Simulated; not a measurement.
# S4Na6ScAu, a composed functional: a self-consistent calculation at fixed positions

Program: an electronic-structure code (development build), plane waves with its own PAW datasets. The cell is a crystal's, with a point defect. It was generated, and needn't be a real material.

## Input

Lengths are in Å, energies in eV and positions fractional. Keys for the starting density, mixing and convergence are left out.

```yaml
crystal:
  lattice:
    - [3.881732, 2.006401, 5.413223]
    - [-3.774106, 2.149821, 5.282616]
    - [0.178019, -4.479173, 5.4758]
  atoms:
    - { symbol: S, position: [0.169405, 0.153171, 0.10815] }
    - { symbol: S, position: [0.393164, 0.334753, 0.337691] }
    - { symbol: S, position: [0.850021, 0.859805, 0.870671] }
    - { symbol: S, position: [0.615667, 0.658514, 0.598694] }
    - { symbol: Na, position: [0.981426, 0.465665, 0.282262] }
    - { symbol: Na, position: [0.241322, 0.956075, 0.548177] }
    - { symbol: Na, position: [0.542054, 0.240857, 0.947798] }
    - { symbol: Na, position: [0.029153, 0.476764, 0.767933] }
    - { symbol: Na, position: [0.765206, 0.02847, 0.41198] }
    - { symbol: Na, position: [0.497582, 0.659848, 0.051122] }
    - { symbol: Sc, position: [0.956757, 0.034117, 0.995985] }
    - { symbol: Au, position: [0.44588, 0.491781, 0.529574] }
kpoints:
  mp_grid: { grid: [3, 3, 3], shift: [0.5, 0.0, 0.0] }
magnetization:
  spin_polarized: false
scf:
  occupations: { method: fermi_dirac, width: 0.0497 }
  lower_state_search: "off"
hamiltonian:
  pseudopotentials: { kind: paw }
  xc:
    exchange: { pbe: { weight: 1.0, kappa: 0.747, mu: 0.1269 } }
    correlation: pbe
basis:
  ecutwfc: 420
```

## Result

- Free energy: -27489.5651 eV per cell, -2290.7971 eV per atom (its zero depends on the PAW datasets)
- Energy extrapolated to zero smearing: -27489.5623 eV per cell
- Valence electrons: 108
- k-points at the start of the run: 14
- Spin: not polarised

Electrons near each atom are the smooth valence density's integral over a sphere (radii in Å: S 1.32, Na 1.40, Sc 1.40, Au 1.40). The spheres may overlap, only waves up to 11 Å⁻¹ are summed, and the values aren't ionic charges.

| Atom | Electrons |
|---|---|
| S 1 | 5.36 |
| S 2 | 5.48 |
| S 3 | 5.44 |
| S 4 | 5.45 |
| Na 5 | 8.35 |
| Na 6 | 8.35 |
| Na 7 | 8.45 |
| Na 8 | 8.40 |
| Na 9 | 8.35 |
| Na 10 | 8.36 |
| Sc 11 | 9.82 |
| Au 12 | 18.16 |

Long-wave Fourier components of the smooth valence density, as its integral over the cell times exp(-iG·r), in electrons:

| h k l | d, Å | Re | Im |
|---|---|---|---|
| 0 0 1 | 6.153 | -6.46 | 0.81 |
| 0 1 0 | 6.094 | -10.9 | -6.64 |
| 1 0 0 | 6.052 | -7.80 | -1.81 |
| 1 1 1 | 5.385 | -6.88 | -0.15 |
| 1 0 1 | 5.293 | 14.8 | 7.29 |
| 0 1 1 | 5.042 | 7.10 | -6.65 |
| 1 1 0 | 4.995 | 14.0 | 5.79 |
| 0 1 -1 | 3.853 | 17.5 | -1.78 |
| 1 -1 0 | 3.824 | 19.8 | 9.55 |
| 1 0 -1 | 3.734 | 10.8 | 8.53 |
| 1 1 2 | 3.498 | 10.8 | -6.80 |
| 2 1 1 | 3.446 | 12.4 | 10.6 |
| 1 2 1 | 3.388 | 20.2 | 8.10 |
| 1 -1 1 | 3.319 | 4.26 | -0.28 |

This state isn't known to be the ground state.
